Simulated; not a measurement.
# Be2F10Ca2, r2SCAN: a self-consistent calculation at fixed positions

Program: an electronic-structure code (development build), plane waves with its own PAW datasets. The cell is a known structure type with other elements put in, at an estimated volume. It was generated, and needn't be a real material.

## Input

Lengths are in Å, energies in eV and positions fractional. Keys for the starting density, mixing and convergence are left out.

```yaml
crystal:
  lattice:
    - [4.377357, 3.146058, 0.0]
    - [4.377357, -3.146058, 0.0]
    - [3.19322, 0.0, -6.590817]
  atoms:
    - { symbol: Be, position: [0.0, 0.0, 0.0] }
    - { symbol: Be, position: [0.0, 0.0, 0.5] }
    - { symbol: F, position: [0.7497, 0.7957, 0.1174] }
    - { symbol: F, position: [0.2043, 0.2503, 0.3826] }
    - { symbol: F, position: [0.2503, 0.2043, 0.8826] }
    - { symbol: F, position: [0.7957, 0.7497, 0.6174] }
    - { symbol: Ca, position: [0.5426, 0.4574, 0.75] }
    - { symbol: Ca, position: [0.4574, 0.5426, 0.25] }
    - { symbol: F, position: [0.7163, 0.3031, 0.0291] }
    - { symbol: F, position: [0.6969, 0.2837, 0.4709] }
    - { symbol: F, position: [0.2837, 0.6969, 0.9709] }
    - { symbol: F, position: [0.3031, 0.7163, 0.5291] }
    - { symbol: F, position: [0.9279, 0.0721, 0.75] }
    - { symbol: F, position: [0.0721, 0.9279, 0.25] }
kpoints:
  mp_grid: { grid: [4, 4, 3], shift: [0.0, 0.0, 0.5] }
magnetization:
  spin_polarized: false
scf:
  occupations: { method: gaussian, width: 0.0325 }
  lower_state_search: "off"
hamiltonian:
  pseudopotentials: { kind: paw }
  xc: r2scan
basis:
  ecutwfc: 500
```

## Result

- Free energy: -11940.3536 eV per cell, -852.8824 eV per atom (its zero depends on the PAW datasets)
- Energy extrapolated to zero smearing: -11940.3488 eV per cell
- Valence electrons: 94
- k-points at the start of the run: 17
- Spin: not polarised

Electrons near each atom are the smooth valence density's integral over a sphere (radii in Å: Be 1.31, F 0.96, Ca 1.40). The spheres may overlap, only waves up to 11 Å⁻¹ are summed, and the values aren't ionic charges.

| Atom | Electrons |
|---|---|
| Be 1 | 2.57 |
| Be 2 | 2.57 |
| F 3 | 6.66 |
| F 4 | 6.66 |
| F 5 | 6.66 |
| F 6 | 6.66 |
| Ca 7 | 8.66 |
| Ca 8 | 8.66 |
| F 9 | 6.71 |
| F 10 | 6.71 |
| F 11 | 6.71 |
| F 12 | 6.71 |
| F 13 | 6.68 |
| F 14 | 6.68 |

Long-wave Fourier components of the smooth valence density, as its integral over the cell times exp(-iG·r), in electrons:

| h k l | d, Å | Re | Im |
|---|---|---|---|
| 0 1 0 | 4.917 | -4.40 | 0.00 |
| 1 0 0 | 4.917 | -4.40 | 0.00 |
| 0 1 1 | 4.584 | 5.81 | 0.00 |
| 1 0 1 | 4.584 | -5.81 | 0.00 |
| 1 1 0 | 3.939 | 28.0 | 0.00 |
| 1 0 -1 | 3.510 | 2.94 | 0.00 |
| 0 1 -1 | 3.510 | -2.94 | 0.00 |
| 1 1 2 | 3.345 | 2.00 | 0.00 |
| 0 0 2 | 3.295 | 1.01 | 0.00 |
| 0 1 2 | 3.164 | 18.7 | 0.00 |
| 1 0 2 | 3.164 | 18.7 | 0.00 |
| 1 -1 0 | 3.146 | 20.0 | 0.00 |
| 1 -1 1 | 2.839 | -0.78 | 0.00 |
| 1 -1 -1 | 2.839 | 0.78 | 0.00 |

This state isn't known to be the ground state.
